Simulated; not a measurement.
# Nd2Ir4, PBEsol: a self-consistent calculation at fixed positions

Program: an electronic-structure code (development build), plane waves with its own PAW datasets. The cell is a known structure type with other elements put in, at an estimated volume. It was generated, and needn't be a real material.

## Input

Lengths are in Å, energies in eV and positions fractional. Keys for the starting density, mixing and convergence are left out.

```yaml
crystal:
  lattice:
    - [0.0, 3.84761, 3.84761]
    - [3.84761, 0.0, 3.84761]
    - [3.84761, 3.84761, 0.0]
  atoms:
    - { symbol: Nd, position: [0.0, 0.0, 0.0] }
    - { symbol: Nd, position: [0.25, 0.25, 0.25] }
    - { symbol: Ir, position: [0.625, 0.625, 0.625] }
    - { symbol: Ir, position: [0.125, 0.625, 0.625] }
    - { symbol: Ir, position: [0.625, 0.625, 0.125] }
    - { symbol: Ir, position: [0.625, 0.125, 0.625] }
kpoints:
  mp_grid: { grid: [4, 4, 4], shift: [0.0, 0.0, 0.0] }
magnetization:
  spin_polarized: false
scf:
  occupations: { method: fermi_dirac, width: 0.0963 }
  lower_state_search: "off"
hamiltonian:
  pseudopotentials: { kind: paw }
  xc: pbesol
basis:
  ecutwfc: 420
```

## Result

- Free energy: -61669.0302 eV per cell, -10278.1717 eV per atom (its zero depends on the PAW datasets)
- Energy extrapolated to zero smearing: -61668.5512 eV per cell
- Valence electrons: 96
- k-points at the start of the run: 8
- Spin: not polarised

Electrons near each atom are the smooth valence density's integral over a sphere (radii in Å: Nd 1.40, Ir 1.40). The spheres may overlap, only waves up to 11 Å⁻¹ are summed, and the values aren't ionic charges.

| Atom | Electrons |
|---|---|
| Nd 1 | 11.61 |
| Nd 2 | 11.61 |
| Ir 3 | 16.00 |
| Ir 4 | 16.00 |
| Ir 5 | 16.00 |
| Ir 6 | 16.00 |

Long-wave Fourier components of the smooth valence density, as its integral over the cell times exp(-iG·r), in electrons:

| h k l | d, Å | Re | Im |
|---|---|---|---|
| 0 0 1 | 4.443 | -9.06 | 9.06 |
| 0 1 0 | 4.443 | -9.06 | 9.06 |
| 1 0 0 | 4.443 | -9.06 | 9.06 |
| 1 1 1 | 4.443 | -9.06 | -9.06 |
| 0 1 -1 | 2.721 | 11.2 | 0.00 |
| 1 0 -1 | 2.721 | 11.2 | 0.00 |
| 1 1 2 | 2.721 | 11.2 | 0.00 |
| 1 2 1 | 2.721 | 11.2 | 0.00 |
| 1 -1 0 | 2.721 | 11.2 | 0.00 |
| 2 1 1 | 2.721 | 11.2 | 0.00 |
| 1 1 -1 | 2.320 | 14.6 | -14.6 |
| 1 2 0 | 2.320 | 14.6 | 14.6 |
| 2 1 0 | 2.320 | 14.6 | 14.6 |
| 2 2 1 | 2.320 | 14.6 | -14.6 |

This state isn't known to be the ground state.
